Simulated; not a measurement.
# O8Au2S2, PBE: a self-consistent calculation at fixed positions

Program: an electronic-structure code (development build), plane waves with its own PAW datasets. The cell is a known structure type with other elements put in, then strained and with its atoms displaced. It was generated, and needn't be a real material.

## Input

Lengths are in Å, energies in eV and positions fractional. Keys for the starting density, mixing and convergence are left out.

```yaml
crystal:
  lattice:
    - [6.511813, -0.015716, 0.078001]
    - [-0.011512, 4.781098, 0.042035]
    - [0.057813, 0.042531, 4.769834]
  atoms:
    - { symbol: O, position: [0.990281, 0.659004, 0.403956] }
    - { symbol: O, position: [0.496997, 0.318515, 0.939328] }
    - { symbol: Au, position: [0.000537, 0.863018, 0.98133] }
    - { symbol: Au, position: [0.482983, 0.141384, 0.492026] }
    - { symbol: O, position: [0.002387, 0.275438, 0.814916] }
    - { symbol: O, position: [0.489134, 0.699583, 0.326039] }
    - { symbol: S, position: [0.995201, 0.322204, 0.482488] }
    - { symbol: S, position: [0.502151, 0.67368, 0.965718] }
    - { symbol: O, position: [0.685856, 0.808425, 0.816473] }
    - { symbol: O, position: [0.79463, 0.186496, 0.343422] }
    - { symbol: O, position: [0.299766, 0.829092, 0.844766] }
    - { symbol: O, position: [0.200925, 0.168581, 0.353505] }
kpoints:
  mp_grid: { grid: [3, 4, 4], shift: [0.5, 0.0, 0.5] }
magnetization:
  spin_polarized: false
scf:
  occupations: { method: gaussian, width: 0.1231 }
  lower_state_search: "off"
hamiltonian:
  pseudopotentials: { kind: paw }
  xc: pbe
basis:
  ecutwfc: 420
```

## Result

- Free energy: -32626.7509 eV per cell, -2718.8959 eV per atom (its zero depends on the PAW datasets)
- Energy extrapolated to zero smearing: -32626.7285 eV per cell
- Valence electrons: 98
- k-points at the start of the run: 24
- Spin: not polarised

Electrons near each atom are the smooth valence density's integral over a sphere (radii in Å: O 0.95, Au 1.40, S 1.32). The spheres may overlap, only waves up to 11 Å⁻¹ are summed, and the values aren't ionic charges.

| Atom | Electrons |
|---|---|
| O 1 | 5.65 |
| O 2 | 5.58 |
| Au 3 | 17.77 |
| Au 4 | 17.79 |
| O 5 | 5.73 |
| O 6 | 5.57 |
| S 7 | 7.66 |
| S 8 | 7.60 |
| O 9 | 5.82 |
| O 10 | 5.71 |
| O 11 | 5.74 |
| O 12 | 5.75 |

Long-wave Fourier components of the smooth valence density, as its integral over the cell times exp(-iG·r), in electrons:

| h k l | d, Å | Re | Im |
|---|---|---|---|
| 1 0 0 | 6.510 | -0.58 | -2.02 |
| 0 1 0 | 4.780 | 17.6 | -0.76 |
| 0 0 1 | 4.768 | -0.96 | 1.10 |
| 1 0 1 | 3.892 | 13.3 | 0.78 |
| 1 -1 0 | 3.863 | 1.41 | -11.0 |
| 1 1 0 | 3.844 | -0.55 | 6.74 |
| 1 0 -1 | 3.803 | 13.5 | 0.36 |
| 0 1 1 | 3.406 | -4.29 | 23.9 |
| 0 1 -1 | 3.346 | 4.98 | 20.0 |
| 2 0 0 | 3.255 | 33.3 | 3.03 |
| 1 1 1 | 3.035 | 21.0 | 0.15 |
| 1 -1 -1 | 3.002 | 17.9 | -0.60 |
| 1 -1 1 | 3.001 | 15.8 | 0.53 |
| 1 1 -1 | 2.952 | 18.4 | 2.67 |

This state isn't known to be the ground state.
